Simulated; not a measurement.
# Br6C2H2, PBE: a self-consistent calculation at fixed positions

Program: an electronic-structure code (development build), plane waves with its own PAW datasets. The cell is disordered. It was generated, and needn't be a real material.

## Input

Lengths are in Å, energies in eV and positions fractional. Keys for the starting density, mixing and convergence are left out.

```yaml
crystal:
  lattice:
    - [5.927395, -0.405788, -0.990969]
    - [1.571185, 5.964454, -0.819004]
    - [-0.157703, 0.138406, 7.997598]
  atoms:
    - { symbol: Br, position: [0.014801, 0.630147, 0.657962] }
    - { symbol: Br, position: [0.768396, 0.425203, 0.902383] }
    - { symbol: Br, position: [0.04524, 0.518093, 0.263058] }
    - { symbol: Br, position: [0.365742, 0.759861, 0.070024] }
    - { symbol: Br, position: [0.351016, 0.886488, 0.493116] }
    - { symbol: Br, position: [0.809468, 0.071872, 0.300691] }
    - { symbol: C, position: [0.740303, 0.063722, 0.674386] }
    - { symbol: C, position: [0.47841, 0.388244, 0.508068] }
    - { symbol: H, position: [0.351645, 0.146253, 0.245912] }
    - { symbol: H, position: [0.266259, 0.268604, 0.020347] }
kpoints:
  mp_grid: { grid: [3, 3, 3], shift: [0.5, 0.0, 0.0] }
magnetization:
  spin_polarized: false
scf:
  occupations: { method: fermi_dirac, width: 0.0883 }
  lower_state_search: "off"
hamiltonian:
  pseudopotentials: { kind: paw }
  xc: pbe
basis:
  ecutwfc: 420
```

## Result

- Free energy: -17213.6354 eV per cell, -1721.3635 eV per atom (its zero depends on the PAW datasets)
- Energy extrapolated to zero smearing: -17213.4894 eV per cell
- Valence electrons: 52
- k-points at the start of the run: 14
- Spin: not polarised

Electrons near each atom are the smooth valence density's integral over a sphere (radii in Å: Br 1.40, C 1.06, H 0.66). The spheres may overlap, only waves up to 11 Å⁻¹ are summed, and the values aren't ionic charges.

| Atom | Electrons |
|---|---|
| Br 1 | 5.77 |
| Br 2 | 5.77 |
| Br 3 | 5.74 |
| Br 4 | 5.79 |
| Br 5 | 5.76 |
| Br 6 | 5.77 |
| C 7 | 2.79 |
| C 8 | 2.78 |
| H 9 | 0.36 |
| H 10 | 0.38 |

Long-wave Fourier components of the smooth valence density, as its integral over the cell times exp(-iG·r), in electrons:

| h k l | d, Å | Re | Im |
|---|---|---|---|
| 0 0 1 | 7.834 | -5.60 | -3.78 |
| 0 1 0 | 6.067 | -3.76 | 4.12 |
| 1 0 0 | 5.814 | 2.38 | 1.35 |
| 1 0 -1 | 5.088 | 4.33 | 2.07 |
| 0 1 -1 | 5.008 | -4.75 | 2.98 |
| 1 1 0 | 4.658 | 3.17 | 1.28 |
| 0 1 1 | 4.610 | -5.52 | -3.08 |
| 1 1 -1 | 4.404 | 1.62 | -8.08 |
| 1 0 1 | 4.338 | -4.35 | 1.31 |
| 0 0 2 | 3.917 | 0.16 | -2.24 |
| 1 -1 0 | 3.852 | -14.7 | 0.69 |
| 1 1 1 | 3.696 | 1.24 | -6.92 |
| 1 -1 -1 | 3.535 | -6.17 | 0.15 |
| 1 0 -2 | 3.530 | -5.69 | -7.31 |

This state isn't known to be the ground state.
